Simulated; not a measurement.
# CeN, PBE0: a self-consistent calculation at fixed positions

Program: an electronic-structure code (development build), plane waves with its own PAW datasets. The cell matches entry 9008612 of the Crystallography Open Database, at 0.982 times its volume per atom.

## Input

Lengths are in Å, energies in eV and positions fractional. Keys for the starting density, mixing and convergence are left out.

```yaml
crystal:
  lattice:
    - [0.0, 2.490597, 2.490597]
    - [2.490597, 0.0, 2.490597]
    - [2.490597, 2.490597, 0.0]
  atoms:
    - { symbol: Ce, position: [0.0, 0.0, 0.0] }
    - { symbol: "N", position: [0.5, 0.5, 0.5] }
kpoints:
  mp_grid: { grid: [4, 4, 4], shift: [0, 0, 0] }
magnetization:
  spin_polarized: false
scf:
  occupations: { method: fermi_dirac }
hamiltonian:
  pseudopotentials: { kind: paw }
  xc: pbe0
basis:
  ecutwfc: 420
```

## Result

The hybrid ran on the mesh above. Its free energy and density were then corrected to a 6×6×6 mesh, by adding the change that a PBE run showed between the two meshes.

- Free energy: -6964.2471 eV per cell, -3482.1235 eV per atom (its zero depends on the PAW datasets)
- Valence electrons: 17
- k-points at the start of the run: 8
- Spin: not polarised

Electrons near each atom are the smooth valence density's integral over a sphere (radii in Å: Ce 1.40, N 1.02). The spheres may overlap, only waves up to 11 Å⁻¹ are summed, and the values aren't ionic charges.

| Atom | Electrons |
|---|---|
| Ce 1 | 9.38 |
| N 2 | 4.86 |

Long-wave Fourier components of the smooth valence density, as its integral over the cell times exp(-iG·r), in electrons:

| h k l | d, Å | Re | Im |
|---|---|---|---|
| 0 0 1 | 2.876 | 0.75 | 0.00 |
| 0 1 0 | 2.876 | 0.75 | 0.00 |
| 1 0 0 | 2.876 | 0.75 | 0.00 |
| 1 1 1 | 2.876 | 0.75 | 0.00 |
| 0 1 1 | 2.491 | 5.86 | 0.00 |
| 1 0 1 | 2.491 | 5.86 | 0.00 |
| 1 1 0 | 2.491 | 5.86 | 0.00 |
| 0 1 -1 | 1.761 | 2.07 | 0.00 |
| 1 0 -1 | 1.761 | 2.07 | 0.00 |
| 1 1 2 | 1.761 | 2.07 | 0.00 |
| 1 2 1 | 1.761 | 2.07 | 0.00 |
| 1 -1 0 | 1.761 | 2.07 | 0.00 |
| 2 1 1 | 1.761 | 2.07 | 0.00 |
| 0 1 2 | 1.502 | -1.25 | 0.00 |

This state isn't known to be the ground state.
